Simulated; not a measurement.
# Mg2Ti2O6, PBE: a self-consistent calculation at fixed positions

Program: an electronic-structure code (development build), plane waves with its own PAW datasets. The cell matches entry 5910000 of the Crystallography Open Database, at 0.984 times its volume per atom.

## Input

Lengths are in Å, energies in eV and positions fractional. Keys for the starting density, mixing and convergence are left out.

```yaml
crystal:
  lattice:
    - [2.322531, -4.49502, 0.0]
    - [2.322531, -1.647494, -4.182221]
    - [5.511077, 0.0, 0.0]
  atoms:
    - { symbol: Mg, position: [0.642, 0.642, 0.074] }
    - { symbol: Mg, position: [0.358, 0.358, 0.926] }
    - { symbol: Ti, position: [0.858, 0.858, 0.426] }
    - { symbol: Ti, position: [0.142, 0.142, 0.574] }
    - { symbol: O, position: [0.055, 0.75, 0.75] }
    - { symbol: O, position: [0.445, 0.055, 0.75] }
    - { symbol: O, position: [0.75, 0.445, 0.75] }
    - { symbol: O, position: [0.945, 0.25, 0.25] }
    - { symbol: O, position: [0.555, 0.945, 0.25] }
    - { symbol: O, position: [0.25, 0.555, 0.25] }
kpoints:
  mp_grid: { grid: [4, 4, 4], shift: [0.0, 0.0, 0.5] }
magnetization:
  spin_polarized: false
scf:
  occupations: { method: fermi_dirac, width: 0.0619 }
  lower_state_search: "off"
hamiltonian:
  pseudopotentials: { kind: paw }
  xc: pbe
basis:
  ecutwfc: 420
```

## Result

- Free energy: -12265.4803 eV per cell, -1226.5480 eV per atom (its zero depends on the PAW datasets)
- Energy extrapolated to zero smearing: -12265.4803 eV per cell
- Valence electrons: 80
- k-points at the start of the run: 12
- Spin: not polarised

Electrons near each atom are the smooth valence density's integral over a sphere (radii in Å: Mg 1.40, Ti 1.40, O 0.95). The spheres may overlap, only waves up to 11 Å⁻¹ are summed, and the values aren't ionic charges.

| Atom | Electrons |
|---|---|
| Mg 1 | 9.98 |
| Mg 2 | 9.98 |
| Ti 3 | 11.52 |
| Ti 4 | 11.52 |
| O 5 | 5.74 |
| O 6 | 5.74 |
| O 7 | 5.74 |
| O 8 | 5.74 |
| O 9 | 5.74 |
| O 10 | 5.74 |

Long-wave Fourier components of the smooth valence density, as its integral over the cell times exp(-iG·r), in electrons:

| h k l | d, Å | Re | Im |
|---|---|---|---|
| 0 0 1 | 4.673 | -1.70 | 0.00 |
| 1 0 0 | 4.182 | 0.92 | 0.00 |
| 0 1 0 | 4.182 | 0.92 | 0.00 |
| 1 1 1 | 4.182 | 0.92 | 0.00 |
| 0 1 1 | 3.716 | -10.0 | 0.00 |
| 1 0 1 | 3.716 | -10.0 | 0.00 |
| 1 1 0 | 3.716 | -10.0 | 0.00 |
| 0 1 -1 | 2.737 | -21.8 | 0.00 |
| 1 0 -1 | 2.737 | -21.8 | 0.00 |
| 1 1 2 | 2.737 | -21.8 | 0.00 |
| 1 -1 0 | 2.530 | 14.0 | 0.00 |
| 2 1 1 | 2.530 | 14.0 | 0.00 |
| 1 2 1 | 2.530 | 14.0 | 0.00 |
| 1 0 2 | 2.362 | 0.26 | 0.00 |

This state isn't known to be the ground state.
